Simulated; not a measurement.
# Ge4Rb4I12S, a composed functional: a self-consistent calculation at fixed positions

Program: an electronic-structure code (development build), plane waves with its own PAW datasets. The cell is a crystal's, with a point defect. It was generated, and needn't be a real material. It carries a charge of +1 e.

## Input

Lengths are in Å, energies in eV and positions fractional. Keys for the starting density, mixing and convergence are left out.

```yaml
crystal:
  lattice:
    - [5.874379, -0.057487, -6.03401]
    - [-0.009501, 11.757351, 0.105473]
    - [5.885781, 0.047986, 6.045412]
  atoms:
    - { symbol: Ge, position: [0.003003, 0.994135, 0.001755] }
    - { symbol: Ge, position: [0.988207, 0.509651, 0.996125] }
    - { symbol: Ge, position: [0.501595, 0.001406, 0.487428] }
    - { symbol: Ge, position: [0.514122, 0.49336, 0.509259] }
    - { symbol: Rb, position: [0.990024, 0.252609, 0.488334] }
    - { symbol: Rb, position: [0.003481, 0.754225, 0.50997] }
    - { symbol: Rb, position: [0.511154, 0.239453, 0.011564] }
    - { symbol: Rb, position: [0.490241, 0.755262, 0.010258] }
    - { symbol: I, position: [0.226179, 0.002177, 0.252214] }
    - { symbol: I, position: [0.248088, 0.501574, 0.251065] }
    - { symbol: I, position: [0.762921, 0.997306, 0.745377] }
    - { symbol: I, position: [0.74585, 0.495306, 0.756658] }
    - { symbol: I, position: [0.026742, 0.250717, 0.011583] }
    - { symbol: I, position: [0.003384, 0.758339, 0.001115] }
    - { symbol: I, position: [0.491377, 0.251178, 0.492914] }
    - { symbol: I, position: [0.491296, 0.751437, 0.511053] }
    - { symbol: I, position: [0.255011, 0.999008, 0.744754] }
    - { symbol: I, position: [0.247524, 0.503327, 0.7354] }
    - { symbol: I, position: [0.746753, 0.994781, 0.251976] }
    - { symbol: I, position: [0.729751, 0.486745, 0.253272] }
    - { symbol: S, position: [0.987454, 0.508297, 0.357484] }
kpoints:
  mp_grid: { grid: [2, 2, 2], shift: [0.0, 0.0, 0.5] }
magnetization:
  spin_polarized: false
scf:
  occupations: { method: fermi_dirac }
  lower_state_search: "off"
hamiltonian:
  pseudopotentials: { kind: paw }
  xc: { exchange: slater, correlation: pbe }
total_charge: 1
basis:
  ecutwfc: 420
```

## Result

- Free energy: -117644.5854 eV per cell, -5602.1231 eV per atom (its zero depends on the PAW datasets)
- Energy extrapolated to zero smearing: -117644.5296 eV per cell
- Valence electrons: 301
- k-points at the start of the run: 4
- Spin: not polarised

Electrons near each atom are the smooth valence density's integral over a sphere (radii in Å: Ge 1.40, Rb 1.40, I 1.40, S 1.32). The spheres may overlap, only waves up to 11 Å⁻¹ are summed, and the values aren't ionic charges.

| Atom | Electrons |
|---|---|
| Ge 1 | 12.51 |
| Ge 2 | 12.42 |
| Ge 3 | 12.44 |
| Ge 4 | 12.52 |
| Rb 5 | 7.40 |
| Rb 6 | 7.40 |
| Rb 7 | 7.39 |
| Rb 8 | 7.38 |
| I 9 | 15.02 |
| I 10 | 15.05 |
| I 11 | 15.00 |
| I 12 | 15.02 |
| I 13 | 15.01 |
| I 14 | 15.04 |
| I 15 | 15.03 |
| I 16 | 15.02 |
| I 17 | 15.01 |
| I 18 | 15.00 |
| I 19 | 15.01 |
| I 20 | 15.09 |
| S 21 | 5.35 |

Long-wave Fourier components of the smooth valence density, as the integral over the cell of the density times exp(-iG·r), in electrons:

| h k l | d, Å | Re | Im |
|---|---|---|---|
| 0 1 0 | 11.756 | -3.59 | 0.27 |
| 0 0 1 | 8.434 | -6.00 | -6.16 |
| 1 0 0 | 8.418 | 6.15 | -1.95 |
| 0 1 1 | 6.889 | -0.17 | 3.25 |
| 1 -1 0 | 6.888 | -1.15 | -4.60 |
| 0 1 -1 | 6.817 | 9.06 | 0.05 |
| 1 1 0 | 6.801 | 0.17 | 0.21 |
| 1 0 -1 | 6.039 | 76.5 | 3.33 |
| 1 0 1 | 5.880 | 76.4 | -3.95 |
| 0 2 0 | 5.878 | 83.7 | 5.60 |
| 1 -1 -1 | 5.411 | 4.57 | -4.28 |
| 1 1 -1 | 5.333 | 0.65 | -3.38 |
| 1 -1 1 | 5.262 | 4.75 | 0.07 |
| 1 1 1 | 5.255 | 1.19 | 1.38 |

This state isn't known to be the ground state.
